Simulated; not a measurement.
# Zr2S2, a composed functional: a self-consistent calculation at fixed positions

Program: an electronic-structure code (development build), plane waves with its own PAW datasets. The cell is strained, with displaced atoms. It was generated, and needn't be a real material.

## Input

Lengths are in Å, energies in eV and positions fractional. Keys for the starting density, mixing and convergence are left out.

```yaml
crystal:
  lattice:
    - [-2.623016, -0.005547, 2.639285]
    - [2.647984, 0.007662, 2.664253]
    - [0.013209, 5.290359, 0.002115]
  atoms:
    - { symbol: Zr, position: [0.949137, 0.003077, 0.017983] }
    - { symbol: Zr, position: [0.539009, 0.509012, 0.496949] }
    - { symbol: S, position: [0.968636, 0.002384, 0.502366] }
    - { symbol: S, position: [0.489171, 0.528573, 0.986068] }
kpoints:
  mp_grid: { grid: [3, 3, 2], shift: [0, 0, 0] }
magnetization:
  spin_polarized: false
scf:
  occupations: { method: fermi_dirac, width: 0.0646 }
hamiltonian:
  pseudopotentials: { kind: paw }
  xc:
    exchange: pbe
    correlation: pbe
    exx: { coeff: 0.253, omega: 0.127 }
basis:
  ecutwfc: 420
```

## Result

The hybrid ran on the mesh above. Its free energy and density were then corrected to a 5×5×4 mesh, by adding the change that a PBE run showed between the two meshes.

- Free energy: -10182.9390 eV per cell, -2545.7347 eV per atom (its zero depends on the PAW datasets)
- Valence electrons: 36
- k-points at the start of the run: 10
- Spin: not polarised

Electrons near each atom are the smooth valence density's integral over a sphere (radii in Å: Zr 1.40, S 1.32). The spheres may overlap, only waves up to 11 Å⁻¹ are summed, and the values aren't ionic charges.

| Atom | Electrons |
|---|---|
| Zr 1 | 10.06 |
| Zr 2 | 10.10 |
| S 3 | 5.68 |
| S 4 | 5.64 |

Long-wave Fourier components of the smooth valence density, as its integral over the cell times exp(-iG·r), in electrons:

| h k l | d, Å | Re | Im |
|---|---|---|---|
| 0 0 1 | 5.290 | -0.08 | -0.77 |
| 0 1 0 | 3.756 | 0.06 | 0.89 |
| 1 0 0 | 3.721 | -0.21 | 4.64 |
| 0 1 1 | 3.069 | 6.55 | -0.69 |
| 0 1 -1 | 3.057 | 6.63 | 0.88 |
| 1 0 -1 | 3.048 | 5.82 | 0.42 |
| 1 0 1 | 3.039 | 6.34 | -1.08 |
| 1 1 0 | 2.652 | 13.6 | 0.13 |
| 0 0 2 | 2.645 | 13.9 | -0.64 |
| 1 -1 0 | 2.635 | 13.5 | 1.62 |
| 1 1 1 | 2.371 | 0.10 | 1.72 |
| 1 1 -1 | 2.370 | -0.15 | 2.46 |
| 1 -1 -1 | 2.364 | -0.31 | 2.63 |
| 1 -1 1 | 2.354 | -0.11 | 1.87 |

This state isn't known to be the ground state.
